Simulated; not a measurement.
# Ge2YbAl2, a composed functional: a self-consistent calculation at fixed positions

Program: an electronic-structure code (development build), plane waves with its own PAW datasets. The cell is a known structure type with other elements put in, at an estimated volume. It was generated, and needn't be a real material.

## Input

Lengths are in Å, energies in eV and positions fractional. Keys for the starting density, mixing and convergence are left out.

```yaml
crystal:
  lattice:
    - [0.0, 4.022795, 0.0]
    - [4.022795, 0.0, 0.0]
    - [2.011398, 2.011398, -6.465838]
  atoms:
    - { symbol: Ge, position: [0.36237, 0.36237, 0.27526] }
    - { symbol: Ge, position: [0.63763, 0.63763, 0.72474] }
    - { symbol: Yb, position: [0.0, 0.0, 0.0] }
    - { symbol: Al, position: [0.75, 0.25, 0.5] }
    - { symbol: Al, position: [0.25, 0.75, 0.5] }
kpoints:
  mp_grid: { grid: [5, 5, 3], shift: [0.5, 0.5, 0.5] }
magnetization:
  spin_polarized: false
scf:
  occupations: { method: cold, width: 0.0109 }
  lower_state_search: "off"
hamiltonian:
  pseudopotentials: { kind: paw }
  xc: { exchange: rpbe, correlation: lda }
basis:
  ecutwfc: 420
```

## Result

- Free energy: -23669.4671 eV per cell, -4733.8934 eV per atom (its zero depends on the PAW datasets)
- Energy extrapolated to zero smearing: -23669.4671 eV per cell
- Valence electrons: 58
- k-points at the start of the run: 24
- Spin: not polarised

Electrons near each atom are the smooth valence density's integral over a sphere (radii in Å: Ge 1.40, Yb 1.40, Al 1.40). The spheres may overlap, only waves up to 11 Å⁻¹ are summed, and the values aren't ionic charges.

| Atom | Electrons |
|---|---|
| Ge 1 | 13.27 |
| Ge 2 | 13.27 |
| Yb 3 | 21.98 |
| Al 4 | 2.37 |
| Al 5 | 2.37 |

Long-wave Fourier components of the smooth valence density, as the integral over the cell of the density times exp(-iG·r), in electrons:

| h k l | d, Å | Re | Im |
|---|---|---|---|
| 0 0 1 | 6.466 | 13.3 | 0.00 |
| 0 1 0 | 3.841 | 4.18 | 0.00 |
| 0 1 1 | 3.841 | 4.17 | 0.00 |
| 1 0 0 | 3.841 | 4.18 | 0.00 |
| 1 0 1 | 3.841 | 4.17 | 0.00 |
| 0 0 2 | 3.233 | -0.78 | 0.00 |
| 0 1 -1 | 2.941 | 32.9 | 0.00 |
| 1 0 -1 | 2.941 | 32.9 | 0.00 |
| 0 1 2 | 2.941 | 32.9 | 0.00 |
| 1 0 2 | 2.941 | 32.9 | 0.00 |
| 1 1 1 | 2.845 | 34.1 | 0.00 |
| 1 -1 0 | 2.845 | 34.1 | 0.00 |
| 1 1 0 | 2.604 | 12.7 | 0.00 |
| 1 1 2 | 2.604 | 12.7 | 0.00 |

This state isn't known to be the ground state.
